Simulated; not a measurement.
# GeCsNa2O2, B3LYP: a self-consistent calculation at fixed positions

Program: an electronic-structure code (development build), plane waves with its own PAW datasets. The cell is a known structure type with other elements put in, at an estimated volume. It was generated, and needn't be a real material.

## Input

Lengths are in Å, energies in eV and positions fractional. Keys for the starting density, mixing and convergence are left out.

```yaml
crystal:
  lattice:
    - [0.0, 4.524191, 0.0]
    - [4.524191, 0.0, 0.0]
    - [2.262096, 2.262096, -5.693664]
  atoms:
    - { symbol: Ge, position: [0.0, 0.0, 0.0] }
    - { symbol: Cs, position: [0.581, 0.581, 0.838] }
    - { symbol: Na, position: [0.266, 0.766, 0.468] }
    - { symbol: Na, position: [0.766, 0.266, 0.468] }
    - { symbol: O, position: [0.833, 0.833, 0.334] }
    - { symbol: O, position: [0.159, 0.159, 0.682] }
kpoints:
  mp_grid: { grid: [3, 3, 2], shift: [0, 0, 0] }
magnetization:
  spin_polarized: false
scf:
  occupations: { method: gaussian, width: 0.0202 }
hamiltonian:
  pseudopotentials: { kind: paw }
  xc: b3lyp
basis:
  ecutwfc: 420
```

## Result

The hybrid ran on the mesh above. Its free energy and density were then corrected to a 4×4×3 mesh, by adding the change that a BLYP run showed between the two meshes.

- Free energy: -14108.5834 eV per cell, -2351.4306 eV per atom (its zero depends on the PAW datasets)
- Valence electrons: 53
- k-points at the start of the run: 8
- Spin: not polarised

Electrons near each atom are the smooth valence density's integral over a sphere (radii in Å: Ge 1.40, Cs 1.40, Na 1.40, O 0.95). The spheres may overlap, only waves up to 11 Å⁻¹ are summed, and the values aren't ionic charges.

| Atom | Electrons |
|---|---|
| Ge 1 | 13.44 |
| Cs 2 | 6.78 |
| Na 3 | 8.34 |
| Na 4 | 8.34 |
| O 5 | 5.67 |
| O 6 | 5.68 |

Long-wave Fourier components of the smooth valence density, as its integral over the cell times exp(-iG·r), in electrons:

| h k l | d, Å | Re | Im |
|---|---|---|---|
| 0 0 1 | 5.694 | -5.28 | 2.48 |
| 0 1 0 | 4.205 | 12.5 | 2.61 |
| 0 1 1 | 4.205 | 12.5 | -2.60 |
| 1 0 0 | 4.205 | 12.5 | 2.61 |
| 1 0 1 | 4.205 | 12.5 | -2.60 |
| 1 1 1 | 3.199 | 9.19 | 0.00 |
| 1 -1 0 | 3.199 | 9.15 | 0.00 |
| 0 1 2 | 2.908 | 0.36 | -2.14 |
| 0 1 -1 | 2.908 | 0.36 | 2.14 |
| 1 0 2 | 2.908 | 0.36 | -2.14 |
| 1 0 -1 | 2.908 | 0.36 | 2.14 |
| 0 0 2 | 2.847 | 15.3 | 7.97 |
| 1 1 2 | 2.789 | 19.2 | 4.98 |
| 1 1 0 | 2.789 | 19.2 | -4.99 |

This state isn't known to be the ground state.
